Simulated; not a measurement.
# CoSiPt2Se4, r2SCAN: a self-consistent calculation at fixed positions

Program: an electronic-structure code (development build), plane waves with its own PAW datasets. The cell is a known structure type with other elements put in, at an estimated volume. It was generated, and needn't be a real material.

## Input

Lengths are in Å, energies in eV and positions fractional. Keys for the starting density, mixing and convergence are left out.

```yaml
crystal:
  lattice:
    - [0.0, 5.509375, 0.0]
    - [5.509375, 0.0, 0.0]
    - [2.754688, 2.754688, -5.398024]
  atoms:
    - { symbol: Co, position: [0.0, 0.0, 0.0] }
    - { symbol: Si, position: [0.5, 0.5, 0.0] }
    - { symbol: Pt, position: [0.75, 0.25, 0.5] }
    - { symbol: Pt, position: [0.25, 0.75, 0.5] }
    - { symbol: Se, position: [0.3931, 0.3931, 0.7534] }
    - { symbol: Se, position: [0.6069, 0.1465, 0.2466] }
    - { symbol: Se, position: [0.8535, 0.8535, 0.7534] }
    - { symbol: Se, position: [0.1465, 0.6069, 0.2466] }
kpoints:
  mp_grid: { grid: [4, 4, 4], shift: [0.0, 0.0, 0.0] }
magnetization:
  spin_polarized: false
scf:
  occupations: { method: cold, width: 0.0176 }
  lower_state_search: "off"
hamiltonian:
  pseudopotentials: { kind: paw }
  xc: r2scan
basis:
  ecutwfc: 500
```

## Result

- Free energy: -52755.5179 eV per cell, -6594.4397 eV per atom (its zero depends on the PAW datasets)
- Energy extrapolated to zero smearing: -52755.5171 eV per cell
- Valence electrons: 121
- k-points at the start of the run: 13
- Spin: not polarised

Electrons near each atom are the smooth valence density's integral over a sphere (radii in Å: Co 1.39, Si 1.40, Pt 1.40, Se 1.40). The spheres may overlap, only waves up to 11 Å⁻¹ are summed, and the values aren't ionic charges.

| Atom | Electrons |
|---|---|
| Co 1 | 16.37 |
| Si 2 | 3.93 |
| Pt 3 | 17.25 |
| Pt 4 | 17.25 |
| Se 5 | 15.44 |
| Se 6 | 15.44 |
| Se 7 | 15.44 |
| Se 8 | 15.44 |

Long-wave Fourier components of the smooth valence density, as its integral over the cell times exp(-iG·r), in electrons:

| h k l | d, Å | Re | Im |
|---|---|---|---|
| 0 0 1 | 5.398 | -11.4 | 0.00 |
| 0 1 0 | 4.907 | 7.81 | 0.00 |
| 0 1 1 | 4.907 | 7.81 | 0.00 |
| 1 0 0 | 4.907 | 7.81 | 0.00 |
| 1 0 1 | 4.907 | 7.81 | 0.00 |
| 1 1 1 | 3.896 | -9.83 | 0.00 |
| 1 -1 0 | 3.896 | -9.83 | 0.00 |
| 1 1 2 | 3.159 | 36.8 | -44.0 |
| 1 1 0 | 3.159 | 36.8 | 44.0 |
| 1 -1 1 | 3.159 | 36.8 | 44.0 |
| 1 -1 -1 | 3.159 | 36.8 | -44.0 |
| 0 1 2 | 3.013 | 15.3 | 0.00 |
| 0 1 -1 | 3.013 | 15.3 | 0.00 |
| 1 0 2 | 3.013 | 15.3 | 0.00 |

This state isn't known to be the ground state.
